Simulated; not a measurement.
# Cs2P6Zn8, a composed functional: a self-consistent calculation at fixed positions

Program: an electronic-structure code (development build), plane waves with its own PAW datasets. The cell is a slab in vacuum. It was generated, and needn't be a real material.

## Input

Lengths are in Å, energies in eV and positions fractional. Keys for the starting density, mixing and convergence are left out.

```yaml
crystal:
  lattice:
    - [10.406147, 0.0, 0.0]
    - [0.173422, 4.039901, 0.0]
    - [0.0, 0.0, 23.35658755]
  atoms:
    - { symbol: Cs, position: [0.498566, 0.050281, 0.45550689] }
    - { symbol: Cs, position: [0.492809, 0.097957, 0.63576515] }
    - { symbol: P, position: [0.282352, 0.522569, 0.36392303] }
    - { symbol: P, position: [0.274333, 0.560439, 0.54226555] }
    - { symbol: P, position: [0.720376, 0.511899, 0.36766491] }
    - { symbol: P, position: [0.718458, 0.572433, 0.54755938] }
    - { symbol: P, position: [0.996337, 0.033455, 0.45520313] }
    - { symbol: P, position: [0.996405, 0.093805, 0.6301362] }
    - { symbol: Zn, position: [0.156189, 0.002932, 0.36679216] }
    - { symbol: Zn, position: [0.147131, 0.068026, 0.54308005] }
    - { symbol: Zn, position: [0.148025, 0.544253, 0.45530617] }
    - { symbol: Zn, position: [0.147191, 0.59327, 0.6323333] }
    - { symbol: Zn, position: [0.847417, 0.016021, 0.36734323] }
    - { symbol: Zn, position: [0.851084, 0.06119, 0.54498773] }
    - { symbol: Zn, position: [0.846043, 0.525893, 0.45485457] }
    - { symbol: Zn, position: [0.840036, 0.563973, 0.63607698] }
kpoints:
  mp_grid: { grid: [2, 5, 1], shift: [0.0, 0.0, 0.0] }
magnetization:
  spin_polarized: false
scf:
  occupations: { method: methfessel_paxton, width: 0.1762 }
  lower_state_search: "off"
hamiltonian:
  pseudopotentials: { kind: paw }
  xc: { exchange: r2scan, correlation: pbe }
efield:
  axis: 3
  dipole_correction: true
  amplitude: 0.099
basis:
  ecutwfc: 500
```

## Result

- Free energy: -42528.1074 eV per cell, -2658.0067 eV per atom (its zero depends on the PAW datasets)
- Energy extrapolated to zero smearing: -42528.1059 eV per cell
- Valence electrons: 144
- k-points at the start of the run: 6
- Spin: not polarised

Electrons near each atom are the smooth valence density's integral over a sphere (radii in Å: Cs 1.40, P 1.39, Zn 1.40). The spheres may overlap, only waves up to 11 Å⁻¹ are summed, and the values aren't ionic charges.

| Atom | Electrons |
|---|---|
| Cs 1 | 6.71 |
| Cs 2 | 6.70 |
| P 3 | 4.35 |
| P 4 | 4.56 |
| P 5 | 4.39 |
| P 6 | 4.53 |
| P 7 | 4.71 |
| P 8 | 4.54 |
| Zn 9 | 11.18 |
| Zn 10 | 11.31 |
| Zn 11 | 11.27 |
| Zn 12 | 11.09 |
| Zn 13 | 11.16 |
| Zn 14 | 11.30 |
| Zn 15 | 11.27 |
| Zn 16 | 11.10 |

Long-wave Fourier components of the smooth valence density, as its integral over the cell times exp(-iG·r), in electrons:

| h k l | d, Å | Re | Im |
|---|---|---|---|
| 0 0 1 | 23.357 | -116 | 1.64 |
| 0 0 2 | 11.678 | 51.0 | -1.37 |
| 1 0 0 | 10.397 | 43.3 | 0.48 |
| 1 0 1 | 9.498 | -36.1 | -0.62 |
| 1 0 -1 | 9.498 | -34.7 | 0.07 |
| 0 0 3 | 7.785 | 9.45 | -0.89 |
| 1 0 2 | 7.765 | 17.2 | 0.03 |
| 1 0 -2 | 7.765 | 16.0 | -0.44 |
| 1 0 3 | 6.232 | 2.20 | 1.09 |
| 1 0 -3 | 6.232 | 1.57 | 0.23 |
| 0 0 4 | 5.839 | -33.0 | 3.38 |
| 2 0 0 | 5.198 | -22.2 | 0.01 |
| 1 0 4 | 5.091 | -11.4 | -2.10 |
| 1 0 -4 | 5.091 | -9.15 | 0.41 |

This state isn't known to be the ground state.
